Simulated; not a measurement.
# Pa2, r2SCAN with spin-orbit coupling: a self-consistent calculation at fixed positions

Program: an electronic-structure code (development build), plane waves with its own PAW datasets. The cell is strained, with displaced atoms. It was generated, and needn't be a real material.

## Input

Lengths are in Å, energies in eV and positions fractional. Keys for the starting density, mixing and convergence are left out.

```yaml
crystal:
  lattice:
    - [-4.015622, -0.011253, 3.309582]
    - [1.922028, -1.855742, 1.557437]
    - [1.947111, 1.894655, 1.574234]
  atoms:
    - { symbol: Pa, position: [0.002531, 0.995126, 0.015867] }
    - { symbol: Pa, position: [0.513957, 0.497685, 0.497969] }
kpoints:
  mp_grid: { grid: [4, 6, 6], shift: [0.5, 0.5, 0.0] }
magnetization:
  noncollinear: true
  spin_orbit: true
scf:
  occupations: { method: fermi_dirac }
hamiltonian:
  pseudopotentials: { kind: paw_fr }
  xc: r2scan
basis:
  ecutwfc: 500
```

## Result

- Free energy: -27254.2700 eV per cell, -13627.1350 eV per atom (its zero depends on the PAW datasets)
- Energy extrapolated to zero smearing: -27254.2060 eV per cell
- Valence electrons: 26
- k-points at the start of the run: 72
- Spin: spinor wavefunctions, with every site's spin moment under 0.01 μB

Electrons near each atom are the smooth valence density's integral over a sphere (radii in Å: Pa 1.40). The spheres may overlap, only waves up to 11 Å⁻¹ are summed, and the values aren't ionic charges.

| Atom | Electrons |
|---|---|
| Pa 1 | 10.04 |
| Pa 2 | 10.04 |

Long-wave Fourier components of the smooth valence density, as its integral over the cell times exp(-iG·r), in electrons:

| h k l | d, Å | Re | Im |
|---|---|---|---|
| 1 0 0 | 5.099 | 0.03 | 0.65 |
| 0 0 1 | 2.995 | -0.02 | -0.52 |
| 0 1 0 | 2.951 | 0.00 | 0.07 |
| 1 0 -1 | 2.734 | 7.63 | -0.06 |
| 1 -1 0 | 2.698 | 7.45 | -0.56 |
| 2 0 0 | 2.549 | 6.42 | -0.67 |
| 1 0 1 | 2.453 | 5.82 | -0.56 |
| 0 1 1 | 2.438 | 5.74 | -0.12 |
| 1 1 0 | 2.431 | 5.73 | -0.17 |
| 1 -1 -1 | 2.394 | 0.01 | 0.47 |
| 2 0 -1 | 2.072 | 0.03 | 0.46 |
| 2 -1 0 | 2.055 | 0.03 | 0.23 |
| 1 1 1 | 2.047 | 0.00 | -0.03 |
| 2 -1 -1 | 1.970 | 2.92 | -0.24 |

This state isn't known to be the ground state.
